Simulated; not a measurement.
# Hf2Au, PBE: a self-consistent calculation at fixed positions

Program: an electronic-structure code (development build), plane waves with its own PAW datasets. The cell matches entry 1510176 of the Crystallography Open Database, at 1.044 times its volume per atom.

## Input

Lengths are in Å, energies in eV and positions fractional. Keys for the starting density, mixing and convergence are left out.

```yaml
crystal:
  lattice:
    - [0.0, 3.278037, 0.0]
    - [3.278037, 0.0, 0.0]
    - [1.639019, 1.639019, -5.88751]
  atoms:
    - { symbol: Hf, position: [0.34, 0.34, 0.32] }
    - { symbol: Hf, position: [0.66, 0.66, 0.68] }
    - { symbol: Au, position: [0.0, 0.0, 0.0] }
kpoints:
  mp_grid: { grid: [6, 6, 3], shift: [0.0, 0.0, 0.5] }
magnetization:
  spin_polarized: false
scf:
  occupations: { method: fermi_dirac }
  lower_state_search: "off"
hamiltonian:
  pseudopotentials: { kind: paw }
  xc: pbe
basis:
  ecutwfc: 420
```

## Result

- Free energy: -44593.3509 eV per cell, -14864.4503 eV per atom (its zero depends on the PAW datasets)
- Energy extrapolated to zero smearing: -44593.3226 eV per cell
- Valence electrons: 71
- k-points at the start of the run: 34
- Spin: not polarised

Electrons near each atom are the smooth valence density's integral over a sphere (radii in Å: Hf 1.40, Au 1.40). The spheres may overlap, only waves up to 11 Å⁻¹ are summed, and the values aren't ionic charges.

| Atom | Electrons |
|---|---|
| Hf 1 | 23.90 |
| Hf 2 | 23.90 |
| Au 3 | 17.95 |

Long-wave Fourier components of the smooth valence density, as its integral over the cell times exp(-iG·r), in electrons:

| h k l | d, Å | Re | Im |
|---|---|---|---|
| 0 0 1 | 5.888 | -3.08 | 0.00 |
| 0 1 0 | 3.158 | -6.93 | 0.00 |
| 0 1 1 | 3.158 | -6.93 | 0.00 |
| 1 0 0 | 3.158 | -6.93 | 0.00 |
| 1 0 1 | 3.158 | -6.93 | 0.00 |
| 0 0 2 | 2.944 | -10.2 | 0.00 |
| 0 1 2 | 2.516 | 39.9 | 0.00 |
| 0 1 -1 | 2.516 | 39.9 | 0.00 |
| 1 0 2 | 2.516 | 39.9 | 0.00 |
| 1 0 -1 | 2.516 | 39.9 | 0.00 |
| 1 1 1 | 2.318 | 37.0 | 0.00 |
| 1 -1 0 | 2.318 | 37.0 | 0.00 |
| 1 1 0 | 2.157 | -3.26 | 0.00 |
| 1 -1 1 | 2.157 | -3.26 | 0.00 |

This state isn't known to be the ground state.
